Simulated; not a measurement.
# SnF4, BLYP: a self-consistent calculation at fixed positions

Program: an electronic-structure code (development build), plane waves with its own PAW datasets. The cell matches entry 1528582 of the Crystallography Open Database, at 1.030 times its volume per atom.

## Input

Lengths are in Å, energies in eV and positions fractional. Keys for the starting density, mixing and convergence are left out.

```yaml
crystal:
  lattice:
    - [0.0, 4.090191, 0.0]
    - [4.090191, 0.0, 0.0]
    - [2.045095, 2.045095, -4.004347]
  atoms:
    - { symbol: Sn, position: [0.0, 0.0, 0.0] }
    - { symbol: F, position: [0.237, 0.237, 0.526] }
    - { symbol: F, position: [0.763, 0.763, 0.474] }
    - { symbol: F, position: [0.5, 0.0, 0.0] }
    - { symbol: F, position: [0.0, 0.5, 0.0] }
kpoints:
  mp_grid: { grid: [5, 5, 5], shift: [0.0, 0.0, 0.0] }
magnetization:
  spin_polarized: false
scf:
  occupations: { method: fermi_dirac }
  lower_state_search: "off"
hamiltonian:
  pseudopotentials: { kind: paw }
  xc: blyp
basis:
  ecutwfc: 420
```

## Result

- Free energy: -9284.3501 eV per cell, -1856.8700 eV per atom (its zero depends on the PAW datasets)
- Energy extrapolated to zero smearing: -9284.3501 eV per cell
- Valence electrons: 42
- k-points at the start of the run: 18
- Spin: not polarised

Electrons near each atom are the smooth valence density's integral over a sphere (radii in Å: Sn 1.40, F 0.96). The spheres may overlap, only waves up to 11 Å⁻¹ are summed, and the values aren't ionic charges.

| Atom | Electrons |
|---|---|
| Sn 1 | 12.75 |
| F 2 | 6.71 |
| F 3 | 6.71 |
| F 4 | 6.76 |
| F 5 | 6.76 |

Long-wave Fourier components of the smooth valence density, as its integral over the cell times exp(-iG·r), in electrons:

| h k l | d, Å | Re | Im |
|---|---|---|---|
| 0 0 1 | 4.004 | 9.60 | 0.00 |
| 0 1 0 | 3.643 | 10.1 | 0.00 |
| 0 1 1 | 3.643 | 10.1 | 0.00 |
| 1 0 0 | 3.643 | 10.1 | 0.00 |
| 1 0 1 | 3.643 | 10.1 | 0.00 |
| 1 1 1 | 2.892 | 7.76 | 0.00 |
| 1 -1 0 | 2.892 | 7.76 | 0.00 |
| 1 1 0 | 2.345 | -12.0 | 0.00 |
| 1 -1 1 | 2.345 | -12.0 | 0.00 |
| 1 -1 -1 | 2.345 | -12.0 | 0.00 |
| 1 1 2 | 2.345 | -12.0 | 0.00 |
| 0 1 2 | 2.236 | 3.85 | 0.00 |
| 0 1 -1 | 2.236 | 3.85 | 0.00 |
| 1 0 2 | 2.236 | 3.85 | 0.00 |

This state isn't known to be the ground state.
